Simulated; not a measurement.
# Ge4Ru4Yb2, r2SCAN: a self-consistent calculation at fixed positions

Program: an electronic-structure code (development build), plane waves with its own PAW datasets. The cell is strained, with displaced atoms. It was generated, and needn't be a real material.

## Input

Lengths are in Å, energies in eV and positions fractional. Keys for the starting density, mixing and convergence are left out.

```yaml
crystal:
  lattice:
    - [-2.092375, 2.100418, 4.916752]
    - [4.186102, 0.010969, -0.00414]
    - [2.114313, 6.353767, -4.929915]
  atoms:
    - { symbol: Ge, position: [0.039586, 0.33263, 0.310997] }
    - { symbol: Ge, position: [0.619226, 0.343199, 0.832758] }
    - { symbol: Ge, position: [0.446233, 0.653818, 0.180502] }
    - { symbol: Ge, position: [0.924999, 0.643557, 0.668276] }
    - { symbol: Ru, position: [0.1075, 0.211645, 0.632152], spin: 2.0 }
    - { symbol: Ru, position: [0.648854, 0.275335, 0.138394], spin: -2.0 }
    - { symbol: Ru, position: [0.38214, 0.785838, 0.891422], spin: 2.0 }
    - { symbol: Ru, position: [0.862766, 0.727449, 0.3822], spin: -2.0 }
    - { symbol: Yb, position: [0.98532, 0.024428, 0.991618], spin: 1.0 }
    - { symbol: Yb, position: [0.503114, 0.961001, 0.499316], spin: -1.0 }
kpoints:
  mp_grid: { grid: [4, 5, 3], shift: [0.5, 0.5, 0.5] }
magnetization:
  spin_polarized: true
scf:
  occupations: { method: cold, width: 0.0646 }
hamiltonian:
  pseudopotentials: { kind: paw }
  xc: r2scan
basis:
  ecutwfc: 500
```

## Result

- Free energy: -68389.6524 eV per cell, -6838.9652 eV per atom (its zero depends on the PAW datasets)
- Energy extrapolated to zero smearing: -68389.6534 eV per cell
- Valence electrons: 168
- k-points at the start of the run: 30
- Spin: collinear
- Total spin moment of the cell: about -0.3 μB

Electrons near each atom are the smooth valence density's integral over a sphere (radii in Å: Ge 1.40, Ru 1.40, Yb 1.40). The spheres may overlap, only waves up to 11 Å⁻¹ are summed, and the values aren't ionic charges. The spin moments are the program's own, from other spheres that don't overlap.

| Atom | Electrons | Spin moment, μB |
|---|---|---|
| Ge 1 | 13.68 | 0.00 |
| Ge 2 | 13.51 | 0.00 |
| Ge 3 | 13.67 | 0.00 |
| Ge 4 | 13.87 | 0.00 |
| Ru 5 | 15.38 | -0.01 |
| Ru 6 | 15.56 | 0.00 |
| Ru 7 | 15.39 | 0.00 |
| Ru 8 | 15.57 | 0.00 |
| Yb 9 | 22.05 | 0.04 |
| Yb 10 | 21.96 | -0.30 |

Long-wave Fourier components of the smooth valence density, as its integral over the cell times exp(-iG·r), in electrons:

| h k l | d, Å | Re | Im |
|---|---|---|---|
| 0 0 1 | 7.776 | 0.82 | -1.18 |
| 1 0 0 | 5.174 | 3.52 | 12.7 |
| 1 0 -1 | 4.918 | -12.4 | -3.59 |
| 0 0 2 | 3.888 | 11.5 | 1.36 |
| 1 0 1 | 3.879 | 3.88 | 4.02 |
| 1 -1 -1 | 3.854 | -2.44 | 1.98 |
| 0 1 0 | 3.849 | 13.9 | 0.71 |
| 0 1 1 | 3.690 | 0.35 | -1.57 |
| 1 -1 0 | 3.678 | -4.60 | 5.56 |
| 1 0 -2 | 3.571 | -0.46 | -0.38 |
| 1 -1 -2 | 3.266 | 0.10 | 11.4 |
| 0 1 -1 | 3.251 | 0.08 | -13.7 |
| 0 1 2 | 2.982 | 33.3 | 11.1 |
| 1 -1 1 | 2.967 | 28.9 | 0.82 |

This state isn't known to be the ground state.
